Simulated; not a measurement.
# MoCl6K2, r2SCAN: a self-consistent calculation at fixed positions

Program: an electronic-structure code (development build), plane waves with its own PAW datasets. The cell is strained, with displaced atoms. It was generated, and needn't be a real material.

## Input

Lengths are in Å, energies in eV and positions fractional. Keys for the starting density, mixing and convergence are left out.

```yaml
crystal:
  lattice:
    - [0.064142, 5.322886, 4.990699]
    - [4.77846, 0.176221, 4.878621]
    - [4.873696, 5.306043, 0.080985]
  atoms:
    - { symbol: Mo, position: [0.996251, 0.00031, 0.010107] }
    - { symbol: Cl, position: [0.764145, 0.22351, 0.24148] }
    - { symbol: Cl, position: [0.237924, 0.765222, 0.229339] }
    - { symbol: Cl, position: [0.239548, 0.764305, 0.758068] }
    - { symbol: Cl, position: [0.756027, 0.231663, 0.780252] }
    - { symbol: Cl, position: [0.236062, 0.238105, 0.763017] }
    - { symbol: Cl, position: [0.759542, 0.765709, 0.233501] }
    - { symbol: K, position: [0.244748, 0.25272, 0.259624] }
    - { symbol: K, position: [0.745465, 0.749277, 0.754953] }
kpoints:
  mp_grid: { grid: [3, 3, 3], shift: [0.0, 0.0, 0.0] }
magnetization:
  spin_polarized: false
scf:
  occupations: { method: fermi_dirac }
  lower_state_search: "off"
hamiltonian:
  pseudopotentials: { kind: paw }
  xc: r2scan
basis:
  ecutwfc: 500
```

## Result

- Free energy: -14567.8013 eV per cell, -1618.6446 eV per atom (its zero depends on the PAW datasets)
- Energy extrapolated to zero smearing: -14567.6528 eV per cell
- Valence electrons: 74
- k-points at the start of the run: 14
- Spin: not polarised

Electrons near each atom are the smooth valence density's integral over a sphere (radii in Å: Mo 1.40, Cl 1.28, K 1.40). The spheres may overlap, only waves up to 11 Å⁻¹ are summed, and the values aren't ionic charges.

| Atom | Electrons |
|---|---|
| Mo 1 | 12.80 |
| Cl 2 | 6.36 |
| Cl 3 | 6.25 |
| Cl 4 | 6.27 |
| Cl 5 | 6.24 |
| Cl 6 | 6.27 |
| Cl 7 | 6.29 |
| K 8 | 7.78 |
| K 9 | 7.78 |

Long-wave Fourier components of the smooth valence density, as its integral over the cell times exp(-iG·r), in electrons:

| h k l | d, Å | Re | Im |
|---|---|---|---|
| 1 1 1 | 5.845 | 15.2 | -0.38 |
| 1 0 0 | 5.751 | 13.9 | 0.24 |
| 0 0 1 | 5.730 | 14.8 | -0.68 |
| 0 1 0 | 5.586 | 14.9 | 0.07 |
| 1 0 1 | 5.221 | 8.41 | 0.06 |
| 1 1 0 | 4.891 | 8.04 | 0.48 |
| 0 1 1 | 4.792 | 8.08 | -0.65 |
| 2 1 1 | 3.640 | 11.9 | -0.30 |
| 1 1 2 | 3.588 | 12.0 | -1.52 |
| 0 1 -1 | 3.503 | 11.9 | 1.16 |
| 1 -1 0 | 3.475 | 11.8 | 1.20 |
| 1 0 -1 | 3.436 | 11.5 | 2.12 |
| 1 2 1 | 3.411 | 11.7 | -1.17 |
| 2 1 2 | 3.165 | 6.09 | -0.59 |

This state isn't known to be the ground state.
